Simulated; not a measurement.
# CuN, a composed functional: a self-consistent calculation at fixed positions

Program: an electronic-structure code (development build), plane waves with its own PAW datasets. The cell is a known structure type with other elements put in, at an estimated volume. It was generated, and needn't be a real material.

## Input

Lengths are in Å, energies in eV and positions fractional. Keys for the starting density, mixing and convergence are left out.

```yaml
crystal:
  lattice:
    - [0.0, 2.1134, 2.1134]
    - [2.1134, 0.0, 2.1134]
    - [2.1134, 2.1134, 0.0]
  atoms:
    - { symbol: Cu, position: [0.0, 0.0, 0.0], spin: 1.0 }
    - { symbol: "N", position: [0.5, 0.5, 0.5] }
kpoints:
  mp_grid: { grid: [7, 7, 7], shift: [0, 0, 0] }
magnetization:
  spin_polarized: true
scf:
  occupations: { method: fermi_dirac }
hamiltonian:
  pseudopotentials: { kind: paw }
  xc: { exchange: pbe, correlation: pbe, exx: { coeff: 0.234 } }
basis:
  ecutwfc: 420
```

## Result

- Free energy: -7005.3590 eV per cell, -3502.6795 eV per atom (its zero depends on the PAW datasets)
- Energy extrapolated to zero smearing: -7005.3533 eV per cell
- Valence electrons: 24
- k-points at the start of the run: 20
- Spin: collinear
- Total spin moment of the cell: about 0.2 μB

Electrons near each atom are the smooth valence density's integral over a sphere (radii in Å: Cu 1.40, N 1.02). The spheres may overlap, only waves up to 11 Å⁻¹ are summed, and the values aren't ionic charges. The spin moments are the program's own, from other spheres that don't overlap.

| Atom | Electrons | Spin moment, μB |
|---|---|---|
| Cu 1 | 18.87 | 0.06 |
| N 2 | 4.69 | 0.12 |

Long-wave Fourier components of the smooth valence density, as its integral over the cell times exp(-iG·r), in electrons:

| h k l | d, Å | Re | Im |
|---|---|---|---|
| 0 0 1 | 2.440 | 10.3 | 0.00 |
| 0 1 0 | 2.440 | 10.3 | 0.00 |
| 1 0 0 | 2.440 | 10.3 | 0.00 |
| 1 1 1 | 2.440 | 10.3 | 0.00 |
| 0 1 1 | 2.113 | 14.1 | 0.00 |
| 1 0 1 | 2.113 | 14.1 | 0.00 |
| 1 1 0 | 2.113 | 14.1 | 0.00 |
| 0 1 -1 | 1.494 | 9.56 | 0.00 |
| 1 0 -1 | 1.494 | 9.56 | 0.00 |
| 1 1 2 | 1.494 | 9.56 | 0.00 |
| 1 2 1 | 1.494 | 9.56 | 0.00 |
| 1 -1 0 | 1.494 | 9.56 | 0.00 |
| 2 1 1 | 1.494 | 9.56 | 0.00 |
| 0 1 2 | 1.274 | 6.35 | 0.00 |

This state isn't known to be the ground state.
